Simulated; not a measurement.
# Ag4Si4Ho4, r2SCAN +U: a self-consistent calculation at fixed positions

Program: an electronic-structure code (development build), plane waves with its own PAW datasets. The cell is a known structure type with other elements put in, at an estimated volume. It was generated, and needn't be a real material.

## Input

Lengths are in Å, energies in eV and positions fractional. Keys for the starting density, mixing and convergence are left out.

```yaml
crystal:
  lattice:
    - [4.3313727, 0.0, 0.0]
    - [-4.33137169, 7.50216251, 0.0]
    - [0.0, 0.0, 7.70056698]
  atoms:
    - { symbol: Ag, position: [0.3333, 0.33335, 0.25] }
    - { symbol: Ag, position: [0.3333, 0.83335, 0.25] }
    - { symbol: Ag, position: [0.6666, 0.16665, 0.75] }
    - { symbol: Ag, position: [0.6666, 0.66665, 0.75] }
    - { symbol: Si, position: [0.3333, 0.33335, 0.75] }
    - { symbol: Si, position: [0.3333, 0.83335, 0.75] }
    - { symbol: Si, position: [0.6666, 0.16665, 0.25] }
    - { symbol: Si, position: [0.6666, 0.66665, 0.25] }
    - { symbol: Ho, position: [0.0, 0.0, 0.0], spin: 4.0 }
    - { symbol: Ho, position: [0.0, 0.5, 0.0], spin: 4.0 }
    - { symbol: Ho, position: [0.0, 0.0, 0.5], spin: 4.0 }
    - { symbol: Ho, position: [0.0, 0.5, 0.5], spin: 4.0 }
kpoints:
  mp_grid: { grid: [5, 3, 3], shift: [0.5, 0.0, 0.0] }
magnetization:
  spin_polarized: true
scf:
  occupations: { method: fermi_dirac, width: 0.0522 }
hamiltonian:
  pseudopotentials: { kind: paw }
  xc: r2scan
  hubbard:
    projectors: all-electron-ortho-atomic
    sites: [{ species: Ho, l: f, u_eff: 7.41 }]
basis:
  ecutwfc: 500
```

## Result

- Free energy: -78305.7639 eV per cell, -6525.4803 eV per atom (its zero depends on the PAW datasets)
- Energy extrapolated to zero smearing: -78305.7464 eV per cell
- Valence electrons: 176
- k-points at the start of the run: 16
- Spin: collinear
- Total spin moment of the cell: about 16.3 μB

Electrons near each atom are the smooth valence density's integral over a sphere (radii in Å: Ag 1.40, Si 1.40, Ho 1.40). The spheres may overlap, only waves up to 11 Å⁻¹ are summed, and the values aren't ionic charges. The spin moments are the program's own, from other spheres that don't overlap.

| Atom | Electrons | Spin moment, μB |
|---|---|---|
| Ag 1 | 18.37 | -0.01 |
| Ag 2 | 18.37 | -0.01 |
| Ag 3 | 18.37 | -0.01 |
| Ag 4 | 18.37 | -0.01 |
| Si 5 | 3.45 | -0.04 |
| Si 6 | 3.45 | -0.04 |
| Si 7 | 3.45 | -0.04 |
| Si 8 | 3.45 | -0.04 |
| Ho 9 | 18.65 | 4.08 |
| Ho 10 | 18.65 | 4.08 |
| Ho 11 | 18.65 | 4.08 |
| Ho 12 | 18.65 | 4.08 |

Long-wave Fourier components of the smooth valence density, as the integral over the cell of the density times exp(-iG·r), in electrons:

| h k l | d, Å | Re | Im |
|---|---|---|---|
| 0 0 2 | 3.850 | -4.31 | 0.00 |
| 0 2 0 | 3.751 | 28.3 | 0.00 |
| 1 0 0 | 3.751 | 28.3 | -0.01 |
| 1 -2 0 | 3.751 | 28.3 | -0.01 |
| 0 2 1 | 3.372 | 42.1 | 0.00 |
| 0 2 -1 | 3.372 | -42.1 | 0.00 |
| 1 0 1 | 3.372 | -42.1 | -0.01 |
| 1 0 -1 | 3.372 | 42.1 | 0.01 |
| 1 -2 1 | 3.372 | 42.0 | 0.01 |
| 1 -2 -1 | 3.372 | -42.0 | -0.01 |
| 0 2 2 | 2.687 | 73.6 | 0.00 |
| 0 2 -2 | 2.687 | 73.6 | 0.00 |
| 1 0 2 | 2.687 | 73.6 | 0.01 |
| 1 0 -2 | 2.687 | 73.6 | 0.01 |

This state isn't known to be the ground state. An open f shell has many self-consistent states, and a run often ends in a higher one.
